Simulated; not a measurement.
# Li2Pb4CdGd, a composed functional: a self-consistent calculation at fixed positions

Program: an electronic-structure code (development build), plane waves with its own PAW datasets. The cell is a stack of two films. It was generated, and needn't be a real material.

## Input

Lengths are in Å, energies in eV and positions fractional. Keys for the starting density, mixing and convergence are left out.

```yaml
crystal:
  lattice:
    - [4.772864, 0.000862, -0.010129]
    - [-0.000862, -4.740255, -0.02562]
    - [-0.01932, 0.048869, 9.148909]
  atoms:
    - { symbol: Li, position: [0.028205, 0.708512, 0.297187] }
    - { symbol: Pb, position: [0.551155, 0.735929, 0.072946] }
    - { symbol: Cd, position: [0.500525, 0.191048, 0.314784] }
    - { symbol: Li, position: [0.037557, 0.172057, 0.108819] }
    - { symbol: Gd, position: [0.320343, 0.979773, 0.812293] }
    - { symbol: Pb, position: [0.323814, 0.483144, 0.573322] }
    - { symbol: Pb, position: [0.77713, 0.49807, 0.822144] }
    - { symbol: Pb, position: [0.758572, 0.981505, 0.531652] }
kpoints:
  mp_grid: { grid: [4, 4, 2], shift: [0.0, 0.5, 0.5] }
magnetization:
  spin_polarized: false
scf:
  occupations: { method: methfessel_paxton, width: 0.0368 }
hamiltonian:
  pseudopotentials: { kind: paw }
  xc: { exchange: r2scan, correlation: pbe }
basis:
  ecutwfc: 500
```

## Result

- Free energy: -65691.5302 eV per cell, -8211.4413 eV per atom (its zero depends on the PAW datasets)
- Energy extrapolated to zero smearing: -65691.5300 eV per cell
- Valence electrons: 100
- k-points at the start of the run: 16
- Spin: not polarised

Electrons near each atom are the smooth valence density's integral over a sphere (radii in Å: Li 1.40, Pb 1.40, Cd 1.40, Gd 1.40). The spheres may overlap, only waves up to 11 Å⁻¹ are summed, and the values aren't ionic charges.

| Atom | Electrons |
|---|---|
| Li 1 | 2.52 |
| Pb 2 | 12.16 |
| Cd 3 | 18.83 |
| Li 4 | 2.48 |
| Gd 5 | 15.92 |
| Pb 6 | 12.12 |
| Pb 7 | 12.14 |
| Pb 8 | 12.15 |

Long-wave Fourier components of the smooth valence density, as its integral over the cell times exp(-iG·r), in electrons:

| h k l | d, Å | Re | Im |
|---|---|---|---|
| 0 0 1 | 9.148 | -6.82 | 7.82 |
| 1 0 0 | 4.773 | -30.9 | 1.43 |
| 0 1 0 | 4.740 | 8.91 | -3.02 |
| 0 0 2 | 4.574 | -6.78 | 8.41 |
| 1 0 -1 | 4.239 | -4.13 | -9.50 |
| 0 1 -1 | 4.227 | 7.44 | 17.5 |
| 1 0 1 | 4.224 | 5.88 | 10.5 |
| 0 1 1 | 4.190 | -12.1 | 8.86 |
| 1 -1 0 | 3.364 | -3.31 | -8.64 |
| 1 1 0 | 3.363 | -9.27 | 2.42 |
| 1 0 -2 | 3.309 | 4.78 | 11.6 |
| 0 1 -2 | 3.309 | -16.0 | 3.73 |
| 1 0 2 | 3.296 | 4.56 | 2.55 |
| 0 1 2 | 3.274 | 8.47 | 19.6 |

This state isn't known to be the ground state.
